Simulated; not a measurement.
# CoMn2O3, a composed functional: a self-consistent calculation at fixed positions

Program: an electronic-structure code (development build), plane waves with its own PAW datasets. The cell is a known structure type with other elements put in, at an estimated volume. It was generated, and needn't be a real material.

## Input

Lengths are in Å, energies in eV and positions fractional. Keys for the starting density, mixing and convergence are left out.

```yaml
crystal:
  lattice:
    - [0.0, 0.0, 3.174851]
    - [0.0, -3.919403, 0.0]
    - [4.901265, 1.959702, -1.587425]
  atoms:
    - { symbol: Co, position: [0.5, 0.0, 0.0] }
    - { symbol: Mn, position: [0.1883, 0.6883, 0.3766] }
    - { symbol: Mn, position: [0.8117, 0.3117, 0.6234] }
    - { symbol: O, position: [0.203, 0.203, 0.406] }
    - { symbol: O, position: [0.797, 0.797, 0.594] }
    - { symbol: O, position: [0.0, 0.5, 0.0] }
kpoints:
  mp_grid: { grid: [4, 3, 2], shift: [0, 0, 0] }
magnetization:
  spin_polarized: false
scf:
  occupations: { method: fermi_dirac }
hamiltonian:
  pseudopotentials: { kind: paw }
  xc: { preset: r2scan0, exx: 0.084 }
basis:
  ecutwfc: 500
```

## Result

The hybrid ran on the mesh above. Its free energy and density were then corrected to a 6×5×4 mesh, by adding the change that an r2SCAN run showed between the two meshes.

- Free energy: -14634.9206 eV per cell, -2439.1534 eV per atom (its zero depends on the PAW datasets)
- Valence electrons: 65
- k-points at the start of the run: 14
- Spin: not polarised

Electrons near each atom are the smooth valence density's integral over a sphere (radii in Å: Co 1.39, Mn 1.40, O 0.95). The spheres may overlap, only waves up to 11 Å⁻¹ are summed, and the values aren't ionic charges.

| Atom | Electrons |
|---|---|
| Co 1 | 15.98 |
| Mn 2 | 15.66 |
| Mn 3 | 15.66 |
| O 4 | 5.82 |
| O 5 | 5.82 |
| O 6 | 5.69 |

Long-wave Fourier components of the smooth valence density, as its integral over the cell times exp(-iG·r), in electrons:

| h k l | d, Å | Re | Im |
|---|---|---|---|
| 0 0 1 | 4.901 | -6.87 | 0.00 |
| 0 1 0 | 3.639 | 2.98 | 0.00 |
| 0 1 -1 | 3.639 | 2.98 | 0.00 |
| 1 0 0 | 3.020 | 2.33 | 0.00 |
| 1 0 -1 | 3.020 | 2.33 | 0.00 |
| 0 1 1 | 2.510 | 18.3 | 0.00 |
| 0 1 -2 | 2.510 | 18.3 | 0.00 |
| 1 1 -1 | 2.467 | -25.7 | 0.00 |
| 1 -1 0 | 2.467 | -25.7 | 0.00 |
| 0 0 2 | 2.451 | 18.3 | 0.00 |
| 1 0 1 | 2.277 | -28.5 | 0.00 |
| 1 0 -2 | 2.277 | -28.5 | 0.00 |
| 1 1 0 | 2.204 | -7.76 | 0.00 |
| 1 -1 -1 | 2.204 | -7.76 | 0.00 |

This state isn't known to be the ground state.
